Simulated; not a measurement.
# Y3Ag3Mg3, PBE: a self-consistent calculation at fixed positions

Program: an electronic-structure code (development build), plane waves with its own PAW datasets. The cell matches entry 1509459 of the Crystallography Open Database, at 1.039 times its volume per atom.

## Input

Lengths are in Å, energies in eV and positions fractional. Keys for the starting density, mixing and convergence are left out.

```yaml
crystal:
  lattice:
    - [3.879233, 6.719029, 0.0]
    - [-3.879233, 6.719029, 0.0]
    - [0.0, 0.0, 4.190646]
  atoms:
    - { symbol: "Y", position: [0.595, 0.405, 0.5] }
    - { symbol: "Y", position: [0.405, 0.0, 0.5] }
    - { symbol: "Y", position: [0.0, 0.595, 0.5] }
    - { symbol: Ag, position: [0.3333, 0.3334, 0.0] }
    - { symbol: Ag, position: [0.6667, 0.6666, 0.0] }
    - { symbol: Ag, position: [0.0, 0.0, 0.5] }
    - { symbol: Mg, position: [0.25, 0.75, 0.0] }
    - { symbol: Mg, position: [0.75, 0.0, 0.0] }
    - { symbol: Mg, position: [0.0, 0.25, 0.0] }
kpoints:
  mp_grid: { grid: [3, 3, 4], shift: [0.0, 0.0, 0.5] }
magnetization:
  spin_polarized: false
scf:
  occupations: { method: fermi_dirac }
  lower_state_search: "off"
hamiltonian:
  pseudopotentials: { kind: paw }
  xc: pbe
basis:
  ecutwfc: 420
```

## Result

- Free energy: -40091.8358 eV per cell, -4454.6484 eV per atom (its zero depends on the PAW datasets)
- Energy extrapolated to zero smearing: -40091.6970 eV per cell
- Valence electrons: 120
- k-points at the start of the run: 8
- Spin: not polarised

Electrons near each atom are the smooth valence density's integral over a sphere (radii in Å: Y 1.40, Ag 1.40, Mg 1.40). The spheres may overlap, only waves up to 11 Å⁻¹ are summed, and the values aren't ionic charges.

| Atom | Electrons |
|---|---|
| Y 1 | 8.74 |
| Y 2 | 8.74 |
| Y 3 | 8.74 |
| Ag 4 | 18.12 |
| Ag 5 | 18.12 |
| Ag 6 | 18.15 |
| Mg 7 | 8.95 |
| Mg 8 | 8.95 |
| Mg 9 | 8.95 |

Long-wave Fourier components of the smooth valence density, as its integral over the cell times exp(-iG·r), in electrons:

| h k l | d, Å | Re | Im |
|---|---|---|---|
| 1 0 0 | 6.719 | 3.12 | 0.00 |
| 1 1 0 | 6.719 | 3.12 | 0.00 |
| 0 1 0 | 6.719 | 3.10 | 0.00 |
| 0 0 1 | 4.191 | 18.3 | 0.00 |
| 2 1 0 | 3.879 | 27.7 | -2.08 |
| 1 2 0 | 3.879 | 27.7 | 2.08 |
| 1 -1 0 | 3.879 | 27.7 | 2.08 |
| 1 0 1 | 3.556 | -16.5 | 0.00 |
| 1 0 -1 | 3.556 | -16.5 | 0.00 |
| 1 1 1 | 3.556 | -16.5 | 0.00 |
| 1 1 -1 | 3.556 | -16.5 | 0.00 |
| 0 1 1 | 3.556 | -16.5 | 0.00 |
| 0 1 -1 | 3.556 | -16.5 | 0.00 |
| 2 0 0 | 3.360 | 2.65 | 0.00 |

This state isn't known to be the ground state.
